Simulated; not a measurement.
# Cl6Ni2, r2SCAN: a self-consistent calculation at fixed positions

Program: an electronic-structure code (development build), plane waves with its own PAW datasets. The cell is a known structure type with other elements put in, at an estimated volume. It was generated, and needn't be a real material.

## Input

Lengths are in Å, energies in eV and positions fractional. Keys for the starting density, mixing and convergence are left out.

```yaml
crystal:
  lattice:
    - [6.10390872, 0.0, 0.0]
    - [-3.05195486, 5.28614433, 0.0]
    - [0.0, 0.0, 5.63353454]
  atoms:
    - { symbol: Cl, position: [0.31, 0.0, 0.25] }
    - { symbol: Cl, position: [0.31, 0.31, 0.75] }
    - { symbol: Cl, position: [0.0, 0.31, 0.25] }
    - { symbol: Cl, position: [0.69, 0.0, 0.75] }
    - { symbol: Cl, position: [0.69, 0.69, 0.25] }
    - { symbol: Cl, position: [0.0, 0.69, 0.75] }
    - { symbol: Ni, position: [0.0, 0.0, 0.0] }
    - { symbol: Ni, position: [0.0, 0.0, 0.5] }
kpoints:
  mp_grid: { grid: [4, 4, 3], shift: [0.0, 0.0, 0.0] }
magnetization:
  spin_polarized: false
scf:
  occupations: { method: fermi_dirac }
  lower_state_search: "off"
hamiltonian:
  pseudopotentials: { kind: paw }
  xc: r2scan
basis:
  ecutwfc: 500
```

## Result

- Free energy: -18196.5214 eV per cell, -2274.5652 eV per atom (its zero depends on the PAW datasets)
- Energy extrapolated to zero smearing: -18196.3641 eV per cell
- Valence electrons: 78
- k-points at the start of the run: 8
- Spin: not polarised

Electrons near each atom are the smooth valence density's integral over a sphere (radii in Å: Cl 1.28, Ni 1.38). The spheres may overlap, only waves up to 11 Å⁻¹ are summed, and the values aren't ionic charges.

| Atom | Electrons |
|---|---|
| Cl 1 | 6.14 |
| Cl 2 | 6.14 |
| Cl 3 | 6.14 |
| Cl 4 | 6.14 |
| Cl 5 | 6.14 |
| Cl 6 | 6.14 |
| Ni 7 | 17.51 |
| Ni 8 | 17.51 |

Long-wave Fourier components of the smooth valence density, as its integral over the cell times exp(-iG·r), in electrons:

| h k l | d, Å | Re | Im |
|---|---|---|---|
| 1 0 0 | 5.286 | 35.0 | 0.00 |
| 0 1 0 | 5.286 | 35.0 | 0.00 |
| 1 -1 0 | 5.286 | 35.0 | 0.00 |
| 2 -1 0 | 3.052 | 16.8 | 0.00 |
| 1 1 0 | 3.052 | 16.8 | 0.00 |
| 1 -2 0 | 3.052 | 16.8 | 0.00 |
| 0 0 2 | 2.817 | 7.14 | 0.00 |
| 2 -1 1 | 2.683 | 14.6 | 0.00 |
| 2 -1 -1 | 2.683 | -14.6 | 0.00 |
| 1 1 1 | 2.683 | -14.6 | 0.00 |
| 1 1 -1 | 2.683 | 14.6 | 0.00 |
| 1 -2 1 | 2.683 | -14.6 | 0.00 |
| 1 -2 -1 | 2.683 | 14.6 | 0.00 |
| 2 0 0 | 2.643 | 22.2 | 0.00 |

This state isn't known to be the ground state.
